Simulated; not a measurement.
# Ga2Pt2Mn2, r2SCANh: a self-consistent calculation at fixed positions

Program: an electronic-structure code (development build), plane waves with its own PAW datasets. The cell is strained, with displaced atoms. It was generated, and needn't be a real material.

## Input

Lengths are in Å, energies in eV and positions fractional. Keys for the starting density, mixing and convergence are left out.

```yaml
crystal:
  lattice:
    - [4.443822, -0.00096, 0.039463]
    - [-2.222743, 3.864024, -0.074389]
    - [0.050843, -0.081312, 5.76015]
  atoms:
    - { symbol: Ga, position: [0.325603, 0.658943, 0.743038] }
    - { symbol: Ga, position: [0.669243, 0.354249, 0.256728] }
    - { symbol: Pt, position: [0.336452, 0.653914, 0.247936] }
    - { symbol: Pt, position: [0.67585, 0.346376, 0.758273] }
    - { symbol: Mn, position: [0.030144, 0.028003, 0.001288], spin: 4.5 }
    - { symbol: Mn, position: [0.995966, 0.990762, 0.507744], spin: 4.5 }
kpoints:
  mp_grid: { grid: [3, 3, 2], shift: [0, 0, 0] }
magnetization:
  spin_polarized: true
scf:
  occupations: { method: fermi_dirac }
hamiltonian:
  pseudopotentials: { kind: paw }
  xc: r2scanh
basis:
  ecutwfc: 500
```

## Result

The hybrid ran on the mesh above. Its free energy and density were then corrected to a 5×5×3 mesh, by adding the change that an r2SCAN run showed between the two meshes.

- Free energy: -40460.9883 eV per cell, -6743.4981 eV per atom (its zero depends on the PAW datasets)
- Valence electrons: 92
- k-points at the start of the run: 10
- Spin: collinear
- Total spin moment of the cell: about 8.5 μB

Electrons near each atom are the smooth valence density's integral over a sphere (radii in Å: Ga 1.40, Pt 1.40, Mn 1.40). The spheres may overlap, only waves up to 11 Å⁻¹ are summed, and the values aren't ionic charges. The spin moments are the program's own, from other spheres that don't overlap.

| Atom | Electrons | Spin moment, μB |
|---|---|---|
| Ga 1 | 12.17 | -0.07 |
| Ga 2 | 12.18 | -0.05 |
| Pt 3 | 17.10 | 0.12 |
| Pt 4 | 17.10 | 0.13 |
| Mn 5 | 13.97 | 4.31 |
| Mn 6 | 13.93 | 4.32 |

Long-wave Fourier components of the smooth valence density, as the integral over the cell of the density times exp(-iG·r), in electrons:

| h k l | d, Å | Re | Im |
|---|---|---|---|
| 0 0 1 | 5.758 | 0.04 | 0.53 |
| 0 1 0 | 3.862 | -3.53 | -0.88 |
| 1 -1 0 | 3.852 | 2.54 | -0.62 |
| 1 0 0 | 3.852 | 0.85 | -1.58 |
| 0 1 -1 | 3.250 | -3.83 | -4.02 |
| 1 -1 1 | 3.246 | 4.11 | -1.51 |
| 1 0 1 | 3.203 | -3.84 | -0.37 |
| 1 0 -1 | 3.199 | 3.55 | -3.37 |
| 0 1 1 | 3.166 | 3.43 | -1.82 |
| 1 -1 -1 | 3.159 | -3.79 | 1.13 |
| 0 0 2 | 2.879 | -18.6 | -0.35 |
| 0 1 -2 | 2.340 | 33.4 | -0.05 |
| 1 -1 2 | 2.339 | 33.5 | -1.53 |
| 1 0 2 | 2.307 | 29.8 | -2.77 |

This state isn't known to be the ground state. The atoms' spin moments are those before the correction to the finer mesh.
